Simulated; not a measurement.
# Co2O6Sr2, PBE +U: a self-consistent calculation at fixed positions

Program: an electronic-structure code (development build), plane waves with its own PAW datasets. The cell is a known structure type with other elements put in, at an estimated volume. It was generated, and needn't be a real material.

## Input

Lengths are in Å, energies in eV and positions fractional. Keys for the starting density, mixing and convergence are left out.

```yaml
crystal:
  lattice:
    - [3.73200562, 0.0, 0.0]
    - [0.0, 3.73200562, 0.0]
    - [0.0, 0.0, 7.46401125]
  atoms:
    - { symbol: Co, position: [0.0, 0.0, 0.0], spin: 3.0 }
    - { symbol: Co, position: [0.0, 0.0, 0.5], spin: 3.0 }
    - { symbol: O, position: [0.5, 0.0, 0.0] }
    - { symbol: O, position: [0.5, 0.0, 0.5] }
    - { symbol: O, position: [0.0, 0.5, 0.0] }
    - { symbol: O, position: [0.0, 0.5, 0.5] }
    - { symbol: O, position: [0.0, 0.0, 0.25] }
    - { symbol: O, position: [0.0, 0.0, 0.75] }
    - { symbol: Sr, position: [0.5, 0.5, 0.25] }
    - { symbol: Sr, position: [0.5, 0.5, 0.75] }
kpoints:
  mp_grid: { grid: [5, 5, 3], shift: [0.5, 0.5, 0.5] }
magnetization:
  spin_polarized: true
scf:
  occupations: { method: fermi_dirac }
hamiltonian:
  pseudopotentials: { kind: paw }
  xc: pbe
  hubbard:
    sites: [{ species: Co, l: d, u_eff: 4.23 }]
    projectors: all-electron-ortho-atomic
basis:
  ecutwfc: 420
```

## Result

- Free energy: -20741.3629 eV per cell, -2074.1363 eV per atom (its zero depends on the PAW datasets)
- Energy extrapolated to zero smearing: -20741.3134 eV per cell
- Valence electrons: 90
- k-points at the start of the run: 38 (the crystal's symmetry wasn't imposed)
- Spin: collinear
- Total spin moment of the cell: about 5.3 μB

Electrons near each atom are the smooth valence density's integral over a sphere (radii in Å: Co 1.39, O 0.95, Sr 1.40). The spheres may overlap, only waves up to 11 Å⁻¹ are summed, and the values aren't ionic charges. The spin moments are the program's own, from other spheres that don't overlap.

| Atom | Electrons | Spin moment, μB |
|---|---|---|
| Co 1 | 18.18 | 2.14 |
| Co 2 | 18.18 | 2.14 |
| O 3 | 5.72 | 0.11 |
| O 4 | 5.72 | 0.11 |
| O 5 | 5.72 | 0.11 |
| O 6 | 5.72 | 0.11 |
| O 7 | 5.72 | 0.05 |
| O 8 | 5.72 | 0.05 |
| Sr 9 | 8.20 | 0.01 |
| Sr 10 | 8.20 | 0.01 |

Long-wave Fourier components of the smooth valence density, as its integral over the cell times exp(-iG·r), in electrons:

| h k l | d, Å | Re | Im |
|---|---|---|---|
| 0 0 2 | 3.732 | 25.3 | 0.00 |
| 0 1 0 | 3.732 | 25.4 | 0.00 |
| 1 0 0 | 3.732 | 25.4 | 0.00 |
| 0 1 2 | 2.639 | 22.7 | 0.00 |
| 0 1 -2 | 2.639 | 22.7 | 0.00 |
| 1 0 2 | 2.639 | 22.7 | 0.00 |
| 1 0 -2 | 2.639 | 22.7 | 0.00 |
| 1 1 0 | 2.639 | 22.6 | 0.00 |
| 1 -1 0 | 2.639 | 22.6 | 0.00 |
| 1 1 1 | 2.488 | -0.08 | 0.00 |
| 1 1 -1 | 2.488 | -0.08 | 0.00 |
| 1 -1 1 | 2.488 | 0.08 | 0.00 |
| 1 -1 -1 | 2.488 | 0.08 | 0.00 |
| 1 1 2 | 2.155 | -5.35 | 0.00 |

This state isn't known to be the ground state.
